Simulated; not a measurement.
# Ba2B2Zn2, ωPBEh: a self-consistent calculation at fixed positions

Program: an electronic-structure code (development build), plane waves with its own PAW datasets. The cell is a known structure type with other elements put in, then strained and with its atoms displaced. It was generated, and needn't be a real material.

## Input

Lengths are in Å, energies in eV and positions fractional. Keys for the starting density, mixing and convergence are left out.

```yaml
crystal:
  lattice:
    - [2.110003, 3.642445, -0.001274]
    - [-2.033351, 3.598189, 0.017571]
    - [-0.041596, 0.020768, 9.264917]
  atoms:
    - { symbol: Ba, position: [0.011924, 0.998294, 0.999103] }
    - { symbol: Ba, position: [0.976372, 0.012347, 0.489496] }
    - { symbol: B, position: [0.306848, 0.344269, 0.246128] }
    - { symbol: B, position: [0.669991, 0.673461, 0.760578] }
    - { symbol: Zn, position: [0.334333, 0.355626, 0.755576] }
    - { symbol: Zn, position: [0.673408, 0.669626, 0.247005] }
kpoints:
  mp_grid: { grid: [4, 4, 1], shift: [0, 0, 0] }
magnetization:
  spin_polarized: false
scf:
  occupations: { method: fermi_dirac, width: 0.0458 }
hamiltonian:
  pseudopotentials: { kind: paw }
  xc: wpbeh
basis:
  ecutwfc: 420
```

## Result

The hybrid ran on the mesh above. Its free energy and density were then corrected to a 5×5×2 mesh, by adding the change that a PBE run showed between the two meshes.

- Free energy: -18847.6195 eV per cell, -3141.2699 eV per atom (its zero depends on the PAW datasets)
- Valence electrons: 50
- k-points at the start of the run: 10
- Spin: not polarised

Electrons near each atom are the smooth valence density's integral over a sphere (radii in Å: Ba 1.40, B 1.15, Zn 1.40). The spheres may overlap, only waves up to 11 Å⁻¹ are summed, and the values aren't ionic charges.

| Atom | Electrons |
|---|---|
| Ba 1 | 7.39 |
| Ba 2 | 7.37 |
| B 3 | 2.36 |
| B 4 | 2.33 |
| Zn 5 | 11.23 |
| Zn 6 | 11.28 |

Long-wave Fourier components of the smooth valence density, as its integral over the cell times exp(-iG·r), in electrons:

| h k l | d, Å | Re | Im |
|---|---|---|---|
| 0 0 1 | 9.265 | 0.91 | -0.54 |
| 0 0 2 | 4.632 | -12.9 | 1.40 |
| 1 0 0 | 3.629 | -1.26 | 0.44 |
| 1 1 0 | 3.620 | -1.37 | 0.89 |
| 0 1 0 | 3.563 | -2.88 | 0.59 |
| 1 0 -1 | 3.385 | -12.9 | -0.14 |
| 1 1 1 | 3.377 | -13.3 | 1.01 |
| 1 0 1 | 3.373 | 12.4 | -1.82 |
| 1 1 -1 | 3.366 | 12.7 | -1.94 |
| 0 1 1 | 3.337 | 11.6 | -0.94 |
| 0 1 -1 | 3.314 | -12.3 | 1.57 |
| 0 0 3 | 3.088 | -1.67 | -0.57 |
| 1 0 -2 | 2.865 | 14.6 | -0.07 |
| 1 1 2 | 2.859 | 14.4 | -0.41 |

This state isn't known to be the ground state.
